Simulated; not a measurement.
# Ru2, PBE: a self-consistent calculation at fixed positions

Program: an electronic-structure code (development build), plane waves with its own PAW datasets. The cell is a known structure type with other elements put in, then strained and with its atoms displaced. It was generated, and needn't be a real material.

## Input

Lengths are in Å, energies in eV and positions fractional. Keys for the starting density, mixing and convergence are left out.

```yaml
crystal:
  lattice:
    - [1.31207, 2.281138, 0.07858]
    - [-1.428272, 2.348227, 0.027183]
    - [0.081204, 0.096474, 4.455862]
  atoms:
    - { symbol: Ru, position: [0.457919, 0.307399, 0.264678] }
    - { symbol: Ru, position: [0.740093, 0.651313, 0.714358] }
kpoints:
  mp_grid: { grid: [8, 7, 4], shift: [0.5, 0.0, 0.0] }
magnetization:
  spin_polarized: false
scf:
  occupations: { method: fermi_dirac }
  lower_state_search: "off"
hamiltonian:
  pseudopotentials: { kind: paw }
  xc: pbe
basis:
  ecutwfc: 420
```

## Result

- Free energy: -11757.0316 eV per cell, -5878.5158 eV per atom (its zero depends on the PAW datasets)
- Energy extrapolated to zero smearing: -11756.9948 eV per cell
- Valence electrons: 32
- k-points at the start of the run: 112
- Spin: not polarised

Electrons near each atom are the smooth valence density's integral over a sphere (radii in Å: Ru 1.40). The spheres may overlap, only waves up to 11 Å⁻¹ are summed, and the values aren't ionic charges.

| Atom | Electrons |
|---|---|
| Ru 1 | 15.40 |
| Ru 2 | 15.40 |

Long-wave Fourier components of the smooth valence density, as its integral over the cell times exp(-iG·r), in electrons:

| h k l | d, Å | Re | Im |
|---|---|---|---|
| 0 0 1 | 4.450 | -3.96 | -0.26 |
| 0 1 0 | 2.409 | -7.05 | -0.92 |
| 1 1 0 | 2.311 | -4.85 | 2.60 |
| 1 0 0 | 2.304 | -7.29 | 5.23 |
| 0 0 2 | 2.225 | -12.7 | -1.69 |
| 0 1 -1 | 2.127 | 12.0 | 0.77 |
| 0 1 1 | 2.109 | -9.73 | -1.93 |
| 1 0 1 | 2.094 | -6.95 | 4.32 |
| 1 1 1 | 2.090 | 10.9 | -4.96 |
| 1 1 -1 | 2.013 | -8.32 | 5.19 |
| 1 0 -1 | 2.001 | 7.66 | -6.30 |
| 1 0 2 | 1.647 | 5.83 | -3.11 |
| 0 1 -2 | 1.643 | 1.33 | 0.00 |
| 1 1 2 | 1.641 | 0.58 | -0.22 |

This state isn't known to be the ground state.
